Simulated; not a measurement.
# CaHg, revPBE: a self-consistent calculation at fixed positions

Program: an electronic-structure code (development build), plane waves with its own PAW datasets. The cell is a known structure type with other elements put in, at an estimated volume. It was generated, and needn't be a real material.

## Input

Lengths are in Å, energies in eV and positions fractional. Keys for the starting density, mixing and convergence are left out.

```yaml
crystal:
  lattice:
    - [3.832024, 0.0, 0.0]
    - [0.0, 3.832024, 0.0]
    - [0.0, 0.0, 3.832024]
  atoms:
    - { symbol: Ca, position: [0.5, 0.5, 0.5] }
    - { symbol: Hg, position: [0.0, 0.0, 0.0] }
kpoints:
  mp_grid: { grid: [5, 5, 5], shift: [0.0, 0.0, 0.0] }
magnetization:
  spin_polarized: false
scf:
  occupations: { method: fermi_dirac }
  lower_state_search: "off"
hamiltonian:
  pseudopotentials: { kind: paw }
  xc: revpbe
basis:
  ecutwfc: 420
```

## Result

- Free energy: -15644.9309 eV per cell, -7822.4655 eV per atom (its zero depends on the PAW datasets)
- Energy extrapolated to zero smearing: -15644.8986 eV per cell
- Valence electrons: 30
- k-points at the start of the run: 10
- Spin: not polarised

Electrons near each atom are the smooth valence density's integral over a sphere (radii in Å: Ca 1.40, Hg 1.40). The spheres may overlap, only waves up to 11 Å⁻¹ are summed, and the values aren't ionic charges.

| Atom | Electrons |
|---|---|
| Ca 1 | 8.38 |
| Hg 2 | 18.59 |

Long-wave Fourier components of the smooth valence density, as its integral over the cell times exp(-iG·r), in electrons:

| h k l | d, Å | Re | Im |
|---|---|---|---|
| 0 0 1 | 3.832 | 8.19 | 0.00 |
| 0 1 0 | 3.832 | 8.19 | 0.00 |
| 1 0 0 | 3.832 | 8.19 | 0.00 |
| 0 1 1 | 2.710 | 16.5 | 0.00 |
| 0 1 -1 | 2.710 | 16.5 | 0.00 |
| 1 0 1 | 2.710 | 16.5 | 0.00 |
| 1 0 -1 | 2.710 | 16.5 | 0.00 |
| 1 1 0 | 2.710 | 16.5 | 0.00 |
| 1 -1 0 | 2.710 | 16.5 | 0.00 |
| 1 1 1 | 2.212 | 4.75 | 0.00 |
| 1 1 -1 | 2.212 | 4.75 | 0.00 |
| 1 -1 1 | 2.212 | 4.75 | 0.00 |
| 1 -1 -1 | 2.212 | 4.75 | 0.00 |
| 0 0 2 | 1.916 | 10.6 | 0.00 |

This state isn't known to be the ground state.
